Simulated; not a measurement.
# SeZn, a composed functional: a self-consistent calculation at fixed positions

Program: an electronic-structure code (development build), plane waves with its own PAW datasets. The cell is a known structure type with other elements put in, then strained and with its atoms displaced. It was generated, and needn't be a real material.

## Input

Lengths are in Å, energies in eV and positions fractional. Keys for the starting density, mixing and convergence are left out.

```yaml
crystal:
  lattice:
    - [-0.005627, 2.857357, 2.871721]
    - [2.847257, 0.002423, 2.86367]
    - [2.860521, 2.862571, -0.010841]
  atoms:
    - { symbol: Se, position: [0.984053, 0.992176, 0.051691] }
    - { symbol: Zn, position: [0.247911, 0.275566, 0.233879] }
kpoints:
  mp_grid: { grid: [5, 6, 5], shift: [0.0, 0.0, 0.0] }
magnetization:
  spin_polarized: false
scf:
  occupations: { method: fermi_dirac }
  lower_state_search: "off"
hamiltonian:
  pseudopotentials: { kind: paw }
  xc: { exchange: slater, correlation: lda }
basis:
  ecutwfc: 420
```

## Result

- Free energy: -8630.6804 eV per cell, -4315.3402 eV per atom (its zero depends on the PAW datasets)
- Energy extrapolated to zero smearing: -8630.6802 eV per cell
- Valence electrons: 28
- k-points at the start of the run: 76
- Spin: not polarised

Electrons near each atom are the smooth valence density's integral over a sphere (radii in Å: Se 1.40, Zn 1.40). The spheres may overlap, only waves up to 11 Å⁻¹ are summed, and the values aren't ionic charges.

| Atom | Electrons |
|---|---|
| Se 1 | 15.13 |
| Zn 2 | 11.33 |

Long-wave Fourier components of the smooth valence density, as its integral over the cell times exp(-iG·r), in electrons:

| h k l | d, Å | Re | Im |
|---|---|---|---|
| 0 0 1 | 3.317 | 11.9 | -12.5 |
| 1 0 0 | 3.309 | 11.6 | -7.67 |
| 1 1 1 | 3.300 | 11.8 | 6.79 |
| 0 1 0 | 3.297 | 10.1 | -8.13 |
| 1 1 0 | 2.873 | 2.34 | 2.79 |
| 1 0 1 | 2.859 | 2.15 | -3.29 |
| 0 1 1 | 2.857 | 1.97 | -2.38 |
| 1 0 -1 | 2.032 | 13.7 | 2.66 |
| 0 1 -1 | 2.027 | 13.6 | 1.17 |
| 2 1 1 | 2.026 | 14.3 | -0.80 |
| 1 1 2 | 2.023 | 13.4 | -3.39 |
| 1 2 1 | 2.019 | 14.1 | -2.31 |
| 1 -1 0 | 2.018 | 14.2 | 1.52 |
| 1 1 -1 | 1.735 | 4.50 | -2.40 |

This state isn't known to be the ground state.
